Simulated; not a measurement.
# Cs2Ho2Cd2Sb6, r2SCAN: a self-consistent calculation at fixed positions

Program: an electronic-structure code (development build), plane waves with its own PAW datasets. The cell is a known structure type with other elements put in, at an estimated volume. It was generated, and needn't be a real material.

## Input

Lengths are in Å, energies in eV and positions fractional. Keys for the starting density, mixing and convergence are left out.

```yaml
crystal:
  lattice:
    - [4.386411, 0.0, 0.0]
    - [2.193205, -8.238924, 0.0]
    - [0.0, 0.0, -11.500757]
  atoms:
    - { symbol: Cs, position: [0.24779, 0.50442, 0.75] }
    - { symbol: Cs, position: [0.75221, 0.49558, 0.25] }
    - { symbol: Ho, position: [0.5, 0.0, 0.5] }
    - { symbol: Ho, position: [0.5, 0.0, 0.0] }
    - { symbol: Cd, position: [0.04068, 0.91864, 0.25] }
    - { symbol: Cd, position: [0.95932, 0.08136, 0.75] }
    - { symbol: Sb, position: [0.12335, 0.7533, 0.45478] }
    - { symbol: Sb, position: [0.87665, 0.2467, 0.95478] }
    - { symbol: Sb, position: [0.87665, 0.2467, 0.54522] }
    - { symbol: Sb, position: [0.12335, 0.7533, 0.04522] }
    - { symbol: Sb, position: [0.43613, 0.12774, 0.25] }
    - { symbol: Sb, position: [0.56387, 0.87226, 0.75] }
kpoints:
  mp_grid: { grid: [4, 3, 2], shift: [0.0, 0.0, 0.0] }
magnetization:
  spin_polarized: false
scf:
  occupations: { method: fermi_dirac, width: 0.0108 }
  lower_state_search: standard
hamiltonian:
  pseudopotentials: { kind: paw }
  xc: r2scan
basis:
  ecutwfc: 500
```

## Result

- Free energy: -89562.8433 eV per cell, -7463.5703 eV per atom (its zero depends on the PAW datasets)
- Energy extrapolated to zero smearing: -89562.8332 eV per cell
- Valence electrons: 190
- k-points at the start of the run: 14
- Spin: not polarised

Electrons near each atom are the smooth valence density's integral over a sphere (radii in Å: Cs 1.40, Ho 1.40, Cd 1.40, Sb 1.40). The spheres may overlap, only waves up to 11 Å⁻¹ are summed, and the values aren't ionic charges.

| Atom | Electrons |
|---|---|
| Cs 1 | 6.69 |
| Cs 2 | 6.69 |
| Ho 3 | 18.93 |
| Ho 4 | 18.93 |
| Cd 5 | 18.89 |
| Cd 6 | 18.89 |
| Sb 7 | 13.13 |
| Sb 8 | 13.13 |
| Sb 9 | 13.13 |
| Sb 10 | 13.13 |
| Sb 11 | 13.17 |
| Sb 12 | 13.17 |

Long-wave Fourier components of the smooth valence density, as its integral over the cell times exp(-iG·r), in electrons:

| h k l | d, Å | Re | Im |
|---|---|---|---|
| 0 1 0 | 8.239 | 77.0 | 0.00 |
| 0 1 1 | 6.698 | 13.3 | 0.00 |
| 0 1 -1 | 6.698 | -13.3 | 0.00 |
| 0 0 2 | 5.750 | 5.79 | 0.00 |
| 0 1 2 | 4.715 | 0.19 | 0.00 |
| 0 1 -2 | 4.715 | 0.19 | 0.00 |
| 1 0 0 | 4.239 | 10.1 | 0.00 |
| 1 1 0 | 4.239 | 10.1 | 0.00 |
| 0 2 0 | 4.120 | 13.3 | 0.00 |
| 1 0 1 | 3.977 | -15.7 | 0.00 |
| 1 0 -1 | 3.977 | 15.7 | 0.00 |
| 1 1 1 | 3.977 | 15.7 | 0.00 |
| 1 1 -1 | 3.977 | -15.7 | 0.00 |
| 0 2 1 | 3.878 | 6.03 | 0.00 |

This state isn't known to be the ground state.
